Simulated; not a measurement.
# Gd2, PBE +U: a self-consistent calculation at fixed positions

Program: an electronic-structure code (development build), plane waves with its own PAW datasets. The cell matches entry 9008498 of the Crystallography Open Database, at 0.982 times its volume per atom.

## Input

Lengths are in Å, energies in eV and positions fractional. Keys for the starting density, mixing and convergence are left out.

```yaml
crystal:
  lattice:
    - [3.60713117, 0.0, 0.0]
    - [-1.80356559, 3.12387102, 0.0]
    - [0.0, 0.0, 5.76107255]
  atoms:
    - { symbol: Gd, position: [0.33333, 0.66667, 0.25] }
    - { symbol: Gd, position: [0.66666, 0.33333, 0.75] }
kpoints:
  mp_grid: { grid: [6, 6, 3], shift: [0.0, 0.0, 0.0] }
magnetization:
  spin_polarized: true
scf:
  occupations: { method: tetrahedron }
hamiltonian:
  pseudopotentials: { kind: paw }
  xc: pbe
  hubbard:
    projectors: all-electron-ortho-atomic
    sites: [{ species: Gd, l: f, u_eff: 6.89 }]
basis:
  ecutwfc: 420
```

## Result

- Free energy: -18664.2241 eV per cell, -9332.1121 eV per atom (its zero depends on the PAW datasets)
- Valence electrons: 36
- k-points at the start of the run: 14
- Spin: collinear
- Total spin moment of the cell: about 15.6 μB

Electrons near each atom are the smooth valence density's integral over a sphere (radii in Å: Gd 1.40). The spheres may overlap, only waves up to 11 Å⁻¹ are summed, and the values aren't ionic charges. The spin moments are the program's own, from other spheres that don't overlap.

| Atom | Electrons | Spin moment, μB |
|---|---|---|
| Gd 1 | 15.71 | 7.47 |
| Gd 2 | 15.71 | 7.47 |

Long-wave Fourier components of the smooth valence density, as its integral over the cell times exp(-iG·r), in electrons:

| h k l | d, Å | Re | Im |
|---|---|---|---|
| 1 0 0 | 3.124 | -10.7 | 0.00 |
| 1 -1 0 | 3.124 | -10.7 | 0.00 |
| 0 1 0 | 3.124 | -10.7 | 0.00 |
| 0 0 2 | 2.881 | -19.9 | 0.00 |
| 1 0 1 | 2.746 | -16.5 | 0.00 |
| 1 0 -1 | 2.746 | 16.5 | 0.00 |
| 1 -1 1 | 2.746 | 16.5 | 0.00 |
| 1 -1 -1 | 2.746 | -16.5 | 0.00 |
| 0 1 1 | 2.746 | 16.5 | 0.00 |
| 0 1 -1 | 2.746 | -16.5 | 0.00 |
| 0 1 2 | 2.118 | 7.16 | 0.00 |
| 0 1 -2 | 2.118 | 7.16 | 0.00 |
| 1 0 2 | 2.118 | 7.16 | 0.00 |
| 1 0 -2 | 2.118 | 7.16 | 0.00 |

This state isn't known to be the ground state.
